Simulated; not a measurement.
# PtCd3N, a composed functional: a self-consistent calculation at fixed positions

Program: an electronic-structure code (development build), plane waves with its own PAW datasets. The cell is a known structure type with other elements put in, at an estimated volume. It was generated, and needn't be a real material.

## Input

Lengths are in Å, energies in eV and positions fractional. Keys for the starting density, mixing and convergence are left out.

```yaml
crystal:
  lattice:
    - [4.590587, 0.0, 0.0]
    - [0.0, 4.590587, 0.0]
    - [0.0, 0.0, 4.590587]
  atoms:
    - { symbol: Pt, position: [0.0, 0.0, 0.0] }
    - { symbol: Cd, position: [0.0, 0.5, 0.5] }
    - { symbol: Cd, position: [0.5, 0.0, 0.5] }
    - { symbol: Cd, position: [0.5, 0.5, 0.0] }
    - { symbol: "N", position: [0.5, 0.5, 0.5] }
kpoints:
  mp_grid: { grid: [4, 4, 4], shift: [0.0, 0.0, 0.0] }
magnetization:
  spin_polarized: false
scf:
  occupations: { method: gaussian, width: 0.0552 }
  lower_state_search: "off"
hamiltonian:
  pseudopotentials: { kind: paw }
  xc: { exchange: r2scan, correlation: pbe }
basis:
  ecutwfc: 500
```

## Result

- Free energy: -37721.5542 eV per cell, -7544.3108 eV per atom (its zero depends on the PAW datasets)
- Energy extrapolated to zero smearing: -37721.5523 eV per cell
- Valence electrons: 83
- k-points at the start of the run: 10
- Spin: not polarised

Electrons near each atom are the smooth valence density's integral over a sphere (radii in Å: Pt 1.40, Cd 1.40, N 1.02). The spheres may overlap, only waves up to 11 Å⁻¹ are summed, and the values aren't ionic charges.

| Atom | Electrons |
|---|---|
| Pt 1 | 16.78 |
| Cd 2 | 18.65 |
| Cd 3 | 18.65 |
| Cd 4 | 18.65 |
| N 5 | 4.76 |

Long-wave Fourier components of the smooth valence density, as its integral over the cell times exp(-iG·r), in electrons:

| h k l | d, Å | Re | Im |
|---|---|---|---|
| 0 0 1 | 4.591 | -6.39 | 0.00 |
| 0 1 0 | 4.591 | -6.39 | 0.00 |
| 1 0 0 | 4.591 | -6.39 | 0.00 |
| 0 1 1 | 3.246 | 1.25 | 0.00 |
| 0 1 -1 | 3.246 | 1.25 | 0.00 |
| 1 0 1 | 3.246 | 1.25 | 0.00 |
| 1 0 -1 | 3.246 | 1.25 | 0.00 |
| 1 1 0 | 3.246 | 1.25 | 0.00 |
| 1 -1 0 | 3.246 | 1.25 | 0.00 |
| 1 1 1 | 2.650 | 43.4 | 0.00 |
| 1 1 -1 | 2.650 | 43.4 | 0.00 |
| 1 -1 1 | 2.650 | 43.4 | 0.00 |
| 1 -1 -1 | 2.650 | 43.4 | 0.00 |
| 0 0 2 | 2.295 | 43.0 | 0.00 |

This state isn't known to be the ground state.
